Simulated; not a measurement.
# Cs2Pr2Zn2Te6, PBE: a self-consistent calculation at fixed positions

Program: an electronic-structure code (development build), plane waves with its own PAW datasets. The cell is a slab in vacuum. It was generated, and needn't be a real material.

## Input

Lengths are in Å, energies in eV and positions fractional. Keys for the starting density, mixing and convergence are left out.

```yaml
crystal:
  lattice:
    - [11.956576, 0.0, 0.0]
    - [0.106757, 4.593156, 0.0]
    - [0.0, 0.0, 15.537192]
  atoms:
    - { symbol: Cs, position: [0.781111, 0.726926, 0.469536] }
    - { symbol: Cs, position: [0.281317, 0.263097, 0.445017] }
    - { symbol: Pr, position: [0.029129, 0.808948, 0.194587] }
    - { symbol: Pr, position: [0.506396, 0.801877, 0.195626] }
    - { symbol: Zn, position: [0.779843, 0.220488, 0.2566] }
    - { symbol: Zn, position: [0.254465, 0.317702, 0.159625] }
    - { symbol: Te, position: [0.972687, 0.247072, 0.339522] }
    - { symbol: Te, position: [0.452888, 0.264367, 0.07549] }
    - { symbol: Te, position: [0.063244, 0.282255, 0.073787] }
    - { symbol: Te, position: [0.592734, 0.315293, 0.350229] }
    - { symbol: Te, position: [0.755319, 0.794007, 0.135083] }
    - { symbol: Te, position: [0.282446, 0.778444, 0.268379] }
kpoints:
  mp_grid: { grid: [2, 4, 1], shift: [0.5, 0.0, 0.0] }
magnetization:
  spin_polarized: false
scf:
  occupations: { method: fermi_dirac }
  lower_state_search: "off"
hamiltonian:
  pseudopotentials: { kind: paw }
  xc: pbe
basis:
  ecutwfc: 420
```

## Result

- Free energy: -73737.9937 eV per cell, -6144.8328 eV per atom (its zero depends on the PAW datasets)
- Energy extrapolated to zero smearing: -73737.4526 eV per cell
- Valence electrons: 164
- k-points at the start of the run: 4
- Spin: not polarised

Electrons near each atom are the smooth valence density's integral over a sphere (radii in Å: Cs 1.40, Pr 1.40, Zn 1.40, Te 1.40). The spheres may overlap, only waves up to 11 Å⁻¹ are summed, and the values aren't ionic charges.

| Atom | Electrons |
|---|---|
| Cs 1 | 6.68 |
| Cs 2 | 6.68 |
| Pr 3 | 10.41 |
| Pr 4 | 10.42 |
| Zn 5 | 11.07 |
| Zn 6 | 11.11 |
| Te 7 | 14.19 |
| Te 8 | 14.19 |
| Te 9 | 14.20 |
| Te 10 | 14.15 |
| Te 11 | 14.10 |
| Te 12 | 14.24 |

Long-wave Fourier components of the smooth valence density, as the integral over the cell of the density times exp(-iG·r), in electrons:

| h k l | d, Å | Re | Im |
|---|---|---|---|
| 0 0 1 | 15.537 | 17.1 | -117 |
| 1 0 0 | 11.953 | 0.79 | -0.85 |
| 1 0 1 | 9.474 | -0.64 | -12.2 |
| 1 0 -1 | 9.474 | -0.42 | -10.6 |
| 0 0 2 | 7.769 | -30.1 | -23.0 |
| 1 0 2 | 6.514 | -11.3 | -0.38 |
| 1 0 -2 | 6.514 | 8.91 | -2.10 |
| 2 0 0 | 5.977 | 0.08 | 1.19 |
| 2 0 1 | 5.578 | 13.5 | -0.80 |
| 2 0 -1 | 5.578 | 12.5 | -4.84 |
| 0 0 3 | 5.179 | -9.52 | -16.7 |
| 1 0 3 | 4.752 | 2.14 | 4.83 |
| 1 0 -3 | 4.752 | 1.11 | 1.33 |
| 2 0 2 | 4.737 | 10.6 | 0.20 |

This state isn't known to be the ground state. Spin polarisation was switched off, and a magnetic state may lie much lower.
